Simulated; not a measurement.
# Rh3Cd3, a composed functional: a self-consistent calculation at fixed positions

Program: an electronic-structure code (development build), plane waves with its own PAW datasets. The cell is a known structure type with other elements put in, at an estimated volume. It was generated, and needn't be a real material.

## Input

Lengths are in Å, energies in eV and positions fractional. Keys for the starting density, mixing and convergence are left out.

```yaml
crystal:
  lattice:
    - [2.690139, 4.659456, 0.0]
    - [-2.690139, 4.659456, 0.0]
    - [0.0, 0.0, 4.195821]
  atoms:
    - { symbol: Rh, position: [0.5, 0.5, 0.0] }
    - { symbol: Rh, position: [0.5, 0.0, 0.0] }
    - { symbol: Rh, position: [0.0, 0.5, 0.0] }
    - { symbol: Cd, position: [0.3333, 0.3334, 0.5] }
    - { symbol: Cd, position: [0.6666, 0.6667, 0.5] }
    - { symbol: Cd, position: [0.0, 0.0, 0.0] }
kpoints:
  mp_grid: { grid: [2, 2, 3], shift: [0, 0, 0] }
magnetization:
  spin_polarized: false
scf:
  occupations: { method: fermi_dirac }
hamiltonian:
  pseudopotentials: { kind: paw }
  xc: { preset: r2scan0, exx: 0.181 }
basis:
  ecutwfc: 500
```

## Result

The hybrid ran on the mesh above. Its free energy and density were then corrected to a 4×4×4 mesh, by adding the change that an r2SCAN run showed between the two meshes.

- Free energy: -44045.7446 eV per cell, -7340.9574 eV per atom (its zero depends on the PAW datasets)
- Valence electrons: 111
- k-points at the start of the run: 6
- Spin: not polarised

Electrons near each atom are the smooth valence density's integral over a sphere (radii in Å: Rh 1.40, Cd 1.40). The spheres may overlap, only waves up to 11 Å⁻¹ are summed, and the values aren't ionic charges.

| Atom | Electrons |
|---|---|
| Rh 1 | 16.55 |
| Rh 2 | 16.55 |
| Rh 3 | 16.55 |
| Cd 4 | 19.10 |
| Cd 5 | 19.10 |
| Cd 6 | 18.90 |

Long-wave Fourier components of the smooth valence density, as its integral over the cell times exp(-iG·r), in electrons:

| h k l | d, Å | Re | Im |
|---|---|---|---|
| 1 0 0 | 4.660 | -14.0 | -0.01 |
| 0 1 0 | 4.660 | -14.0 | 0.01 |
| 1 1 0 | 4.660 | -14.0 | 0.00 |
| 0 0 1 | 4.196 | 24.0 | 0.00 |
| 0 1 1 | 3.118 | 16.6 | 0.00 |
| 0 1 -1 | 3.118 | 16.6 | 0.00 |
| 1 0 1 | 3.118 | 16.6 | 0.00 |
| 1 0 -1 | 3.118 | 16.6 | 0.00 |
| 1 1 1 | 3.118 | 16.6 | 0.00 |
| 1 1 -1 | 3.118 | 16.6 | 0.00 |
| 1 -1 0 | 2.690 | 27.5 | 0.02 |
| 2 1 0 | 2.690 | 27.5 | 0.01 |
| 1 2 0 | 2.690 | 27.5 | -0.01 |
| 2 0 0 | 2.330 | 24.8 | -0.01 |

This state isn't known to be the ground state.
